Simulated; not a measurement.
# S2NdRb, PBE: a self-consistent calculation at fixed positions

Program: an electronic-structure code (development build), plane waves with its own PAW datasets. The cell is a known structure type with other elements put in, then strained and with its atoms displaced. It was generated, and needn't be a real material.

## Input

Lengths are in Å, energies in eV and positions fractional. Keys for the starting density, mixing and convergence are left out.

```yaml
crystal:
  lattice:
    - [2.161172, 3.695549, -0.004047]
    - [-2.107829, 3.664751, -0.008669]
    - [-0.009346, -2.466833, 7.808724]
  atoms:
    - { symbol: S, position: [0.238713, 0.234551, 0.694282] }
    - { symbol: S, position: [0.782998, 0.796808, 0.303678] }
    - { symbol: Nd, position: [0.510968, 0.485085, 0.50713] }
    - { symbol: Rb, position: [0.033597, 0.00958, 0.019491] }
kpoints:
  mp_grid: { grid: [5, 5, 3], shift: [0.5, 0.5, 0.5] }
magnetization:
  spin_polarized: false
scf:
  occupations: { method: gaussian, width: 0.1976 }
  lower_state_search: "off"
hamiltonian:
  pseudopotentials: { kind: paw }
  xc: pbe
basis:
  ecutwfc: 420
```

## Result

- Free energy: -12407.8493 eV per cell, -3101.9623 eV per atom (its zero depends on the PAW datasets)
- Energy extrapolated to zero smearing: -12407.6093 eV per cell
- Valence electrons: 35
- k-points at the start of the run: 38
- Spin: not polarised

Electrons near each atom are the smooth valence density's integral over a sphere (radii in Å: S 1.32, Nd 1.40, Rb 1.40). The spheres may overlap, only waves up to 11 Å⁻¹ are summed, and the values aren't ionic charges.

| Atom | Electrons |
|---|---|
| S 1 | 5.32 |
| S 2 | 5.32 |
| Nd 3 | 11.45 |
| Rb 4 | 7.47 |

Long-wave Fourier components of the smooth valence density, as its integral over the cell times exp(-iG·r), in electrons:

| h k l | d, Å | Re | Im |
|---|---|---|---|
| 0 0 1 | 7.804 | -8.14 | -0.43 |
| 0 0 2 | 3.902 | 7.84 | -2.17 |
| 1 0 0 | 3.670 | -1.94 | -0.60 |
| 1 1 -1 | 3.637 | -2.80 | -1.35 |
| 0 1 0 | 3.623 | -1.39 | -1.20 |
| 1 0 -1 | 3.542 | 6.10 | -0.13 |
| 1 1 0 | 3.507 | 6.22 | -0.06 |
| 0 1 -1 | 3.505 | 5.96 | 2.11 |
| 1 0 1 | 3.137 | 16.2 | -2.54 |
| 1 1 -2 | 3.120 | 16.5 | -0.32 |
| 0 1 1 | 3.104 | 16.0 | -0.91 |
| 1 0 -2 | 2.910 | 0.34 | -0.23 |
| 0 1 -2 | 2.893 | 0.10 | -0.71 |
| 1 1 1 | 2.889 | 0.50 | -1.91 |

This state isn't known to be the ground state.
